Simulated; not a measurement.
# Ta2Te8, a composed functional: a self-consistent calculation at fixed positions

Program: an electronic-structure code (development build), plane waves with its own PAW datasets. The cell matches entry 1534271 of the Crystallography Open Database, at 1.014 times its volume per atom.

## Input

Lengths are in Å, energies in eV and positions fractional. Keys for the starting density, mixing and convergence are left out.

```yaml
crystal:
  lattice:
    - [6.543919, 0.0, 0.0]
    - [0.0, 6.543919, 0.0]
    - [0.0, 0.0, 6.840274]
  atoms:
    - { symbol: Ta, position: [0.0, 0.0, 0.2245] }
    - { symbol: Ta, position: [0.0, 0.0, 0.7245] }
    - { symbol: Te, position: [0.144, 0.328, 0.0] }
    - { symbol: Te, position: [0.672, 0.144, 0.0] }
    - { symbol: Te, position: [0.856, 0.672, 0.0] }
    - { symbol: Te, position: [0.328, 0.856, 0.0] }
    - { symbol: Te, position: [0.856, 0.328, 0.5] }
    - { symbol: Te, position: [0.328, 0.144, 0.5] }
    - { symbol: Te, position: [0.144, 0.672, 0.5] }
    - { symbol: Te, position: [0.672, 0.856, 0.5] }
kpoints:
  mp_grid: { grid: [3, 3, 3], shift: [0.0, 0.0, 0.0] }
magnetization:
  spin_polarized: false
scf:
  occupations: { method: gaussian, width: 0.0118 }
  lower_state_search: "off"
hamiltonian:
  pseudopotentials: { kind: paw }
  xc:
    exchange: { pbe: { weight: 1.0, kappa: 1.243, mu: 0.1991 } }
    correlation: lyp
basis:
  ecutwfc: 420
```

## Result

- Free energy: -75500.4759 eV per cell, -7550.0476 eV per atom (its zero depends on the PAW datasets)
- Energy extrapolated to zero smearing: -75500.4758 eV per cell
- Valence electrons: 154
- k-points at the start of the run: 6
- Spin: not polarised

Electrons near each atom are the smooth valence density's integral over a sphere (radii in Å: Ta 1.40, Te 1.40). The spheres may overlap, only waves up to 11 Å⁻¹ are summed, and the values aren't ionic charges.

| Atom | Electrons |
|---|---|
| Ta 1 | 11.15 |
| Ta 2 | 11.15 |
| Te 3 | 14.14 |
| Te 4 | 14.14 |
| Te 5 | 14.14 |
| Te 6 | 14.14 |
| Te 7 | 14.14 |
| Te 8 | 14.14 |
| Te 9 | 14.14 |
| Te 10 | 14.14 |

Long-wave Fourier components of the smooth valence density, as its integral over the cell times exp(-iG·r), in electrons:

| h k l | d, Å | Re | Im |
|---|---|---|---|
| 0 1 0 | 6.544 | 30.3 | 0.00 |
| 1 0 0 | 6.544 | 30.3 | 0.00 |
| 1 1 0 | 4.627 | -9.84 | 0.00 |
| 1 -1 0 | 4.627 | -9.84 | 0.00 |
| 0 0 2 | 3.420 | 68.9 | -4.81 |
| 0 2 0 | 3.272 | -17.7 | 0.00 |
| 2 0 0 | 3.272 | -17.7 | 0.00 |
| 0 1 2 | 3.031 | -7.04 | -4.26 |
| 0 1 -2 | 3.031 | -7.04 | 4.26 |
| 1 0 2 | 3.031 | -7.04 | -4.26 |
| 1 0 -2 | 3.031 | -7.04 | 4.26 |
| 1 2 0 | 2.926 | 3.97 | 0.00 |
| 1 -2 0 | 2.926 | 3.97 | 0.00 |
| 2 1 0 | 2.926 | 3.97 | 0.00 |

This state isn't known to be the ground state.
